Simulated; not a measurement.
# Ba3In2Br2O5, r2SCAN with spin-orbit coupling: a self-consistent calculation at fixed positions

Program: an electronic-structure code (development build), plane waves with its own PAW datasets. The cell is strained, with displaced atoms. It was generated, and needn't be a real material.

## Input

Lengths are in Å, energies in eV and positions fractional. Keys for the starting density, mixing and convergence are left out.

```yaml
crystal:
  lattice:
    - [-0.047813, 4.297834, -0.093974]
    - [4.020324, -0.047813, -0.049657]
    - [2.13714, 2.410552, -12.809757]
  atoms:
    - { symbol: Ba, position: [0.497577, 0.487174, 0.995235] }
    - { symbol: Ba, position: [0.348679, 0.343642, 0.306442] }
    - { symbol: Ba, position: [0.663399, 0.653968, 0.687971] }
    - { symbol: In, position: [0.074007, 0.095544, 0.843065] }
    - { symbol: In, position: [0.93279, 0.927523, 0.150427] }
    - { symbol: Br, position: [0.220116, 0.207031, 0.58189] }
    - { symbol: Br, position: [0.78392, 0.78704, 0.412135] }
    - { symbol: O, position: [0.5796, 0.065587, 0.826881] }
    - { symbol: O, position: [0.078465, 0.574707, 0.821398] }
    - { symbol: O, position: [0.424844, 0.919986, 0.177551] }
    - { symbol: O, position: [0.920516, 0.433948, 0.173003] }
    - { symbol: O, position: [0.990864, 0.002564, 0.001868] }
kpoints:
  mp_grid: { grid: [4, 5, 2], shift: [0.5, 0.5, 0.5] }
magnetization:
  noncollinear: true
  spin_orbit: true
scf:
  occupations: { method: fermi_dirac }
hamiltonian:
  pseudopotentials: { kind: paw_fr }
  xc: r2scan
basis:
  ecutwfc: 500
```

## Result

- Free energy: -37493.7022 eV per cell, -3124.4752 eV per atom (its zero depends on the PAW datasets)
- Energy extrapolated to zero smearing: -37493.7022 eV per cell
- Valence electrons: 100
- k-points at the start of the run: 20
- Spin: spinor wavefunctions, with every site's spin moment under 0.01 μB

Electrons near each atom are the smooth valence density's integral over a sphere (radii in Å: Ba 1.40, In 1.40, Br 1.40, O 0.95). The spheres may overlap, only waves up to 11 Å⁻¹ are summed, and the values aren't ionic charges.

| Atom | Electrons |
|---|---|
| Ba 1 | 7.35 |
| Ba 2 | 7.44 |
| Ba 3 | 7.42 |
| In 4 | 11.98 |
| In 5 | 12.09 |
| Br 6 | 6.19 |
| Br 7 | 6.19 |
| O 8 | 5.71 |
| O 9 | 5.79 |
| O 10 | 5.71 |
| O 11 | 5.77 |
| O 12 | 5.83 |

Long-wave Fourier components of the smooth valence density, as its integral over the cell times exp(-iG·r), in electrons:

| h k l | d, Å | Re | Im |
|---|---|---|---|
| 0 0 1 | 12.726 | 21.9 | 0.14 |
| 0 0 2 | 6.363 | -13.7 | -0.23 |
| 1 0 1 | 4.265 | 12.8 | 0.56 |
| 0 0 3 | 4.242 | -18.4 | -0.40 |
| 1 0 0 | 4.203 | 12.5 | 0.23 |
| 0 1 1 | 3.985 | 13.2 | -1.30 |
| 0 1 0 | 3.954 | 12.0 | -0.95 |
| 1 0 2 | 3.902 | 5.15 | -0.47 |
| 1 0 -1 | 3.764 | 7.07 | -0.05 |
| 0 1 2 | 3.667 | 7.02 | -0.89 |
| 0 1 -1 | 3.597 | 5.24 | -0.46 |
| 1 0 3 | 3.357 | -5.88 | -1.62 |
| 1 0 -2 | 3.212 | -5.45 | 1.49 |
| 0 1 3 | 3.193 | -4.96 | -0.17 |

This state isn't known to be the ground state.
